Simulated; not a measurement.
# F8TaRb3, a composed functional: a self-consistent calculation at fixed positions

Program: an electronic-structure code (development build), plane waves with its own PAW datasets. The cell is a known structure type with other elements put in, at an estimated volume. It was generated, and needn't be a real material.

## Input

Lengths are in Å, energies in eV and positions fractional. Keys for the starting density, mixing and convergence are left out.

```yaml
crystal:
  lattice:
    - [-3.684197, 3.684197, 4.211257]
    - [3.684197, -3.684197, 4.211257]
    - [3.684197, 3.684197, -4.211257]
  atoms:
    - { symbol: F, position: [0.339, 0.339, 0.272] }
    - { symbol: F, position: [0.661, 0.933, 0.0] }
    - { symbol: F, position: [0.067, 0.067, 0.728] }
    - { symbol: F, position: [0.933, 0.661, 0.0] }
    - { symbol: Ta, position: [0.0, 0.0, 0.0] }
    - { symbol: Rb, position: [0.5, 0.5, 0.0] }
    - { symbol: F, position: [0.272, 0.272, 0.428] }
    - { symbol: F, position: [0.728, 0.156, 0.0] }
    - { symbol: F, position: [0.844, 0.844, 0.572] }
    - { symbol: F, position: [0.156, 0.728, 0.0] }
    - { symbol: Rb, position: [0.75, 0.25, 0.5] }
    - { symbol: Rb, position: [0.25, 0.75, 0.5] }
kpoints:
  mp_grid: { grid: [3, 3, 4], shift: [0.0, 0.0, 0.5] }
magnetization:
  spin_polarized: false
scf:
  occupations: { method: fermi_dirac }
  lower_state_search: "off"
hamiltonian:
  pseudopotentials: { kind: paw }
  xc:
    exchange: { pbe: { weight: 1.0, kappa: 0.569, mu: 0.2489 } }
    correlation: pbe
basis:
  ecutwfc: 420
```

## Result

- Free energy: -26252.5441 eV per cell, -2187.7120 eV per atom (its zero depends on the PAW datasets)
- Energy extrapolated to zero smearing: -26252.3404 eV per cell
- Valence electrons: 96
- k-points at the start of the run: 12
- Spin: not polarised

Electrons near each atom are the smooth valence density's integral over a sphere (radii in Å: F 0.96, Ta 1.40, Rb 1.40). The spheres may overlap, only waves up to 11 Å⁻¹ are summed, and the values aren't ionic charges.

| Atom | Electrons |
|---|---|
| F 1 | 6.83 |
| F 2 | 6.83 |
| F 3 | 6.83 |
| F 4 | 6.83 |
| Ta 5 | 10.79 |
| Rb 6 | 7.48 |
| F 7 | 6.82 |
| F 8 | 6.82 |
| F 9 | 6.82 |
| F 10 | 6.82 |
| Rb 11 | 7.44 |
| Rb 12 | 7.44 |

Long-wave Fourier components of the smooth valence density, as its integral over the cell times exp(-iG·r), in electrons:

| h k l | d, Å | Re | Im |
|---|---|---|---|
| 0 1 0 | 5.546 | 13.6 | 0.00 |
| 0 1 -1 | 5.546 | 13.6 | 0.00 |
| 1 0 0 | 5.546 | 13.6 | 0.00 |
| 1 0 -1 | 5.546 | 13.6 | 0.00 |
| 0 0 1 | 5.210 | 15.8 | 0.00 |
| 1 -1 0 | 5.210 | 15.8 | 0.00 |
| 1 1 -1 | 4.211 | 0.88 | 0.00 |
| 1 -1 1 | 3.684 | -1.39 | 0.00 |
| 1 -1 -1 | 3.684 | -1.39 | 0.00 |
| 0 2 -1 | 3.275 | 13.6 | -21.3 |
| 1 1 0 | 3.275 | 13.6 | 21.3 |
| 1 1 -2 | 3.275 | 13.6 | 21.3 |
| 2 0 -1 | 3.275 | 13.6 | -21.3 |
| 0 1 1 | 3.069 | -2.47 | 19.1 |

This state isn't known to be the ground state.
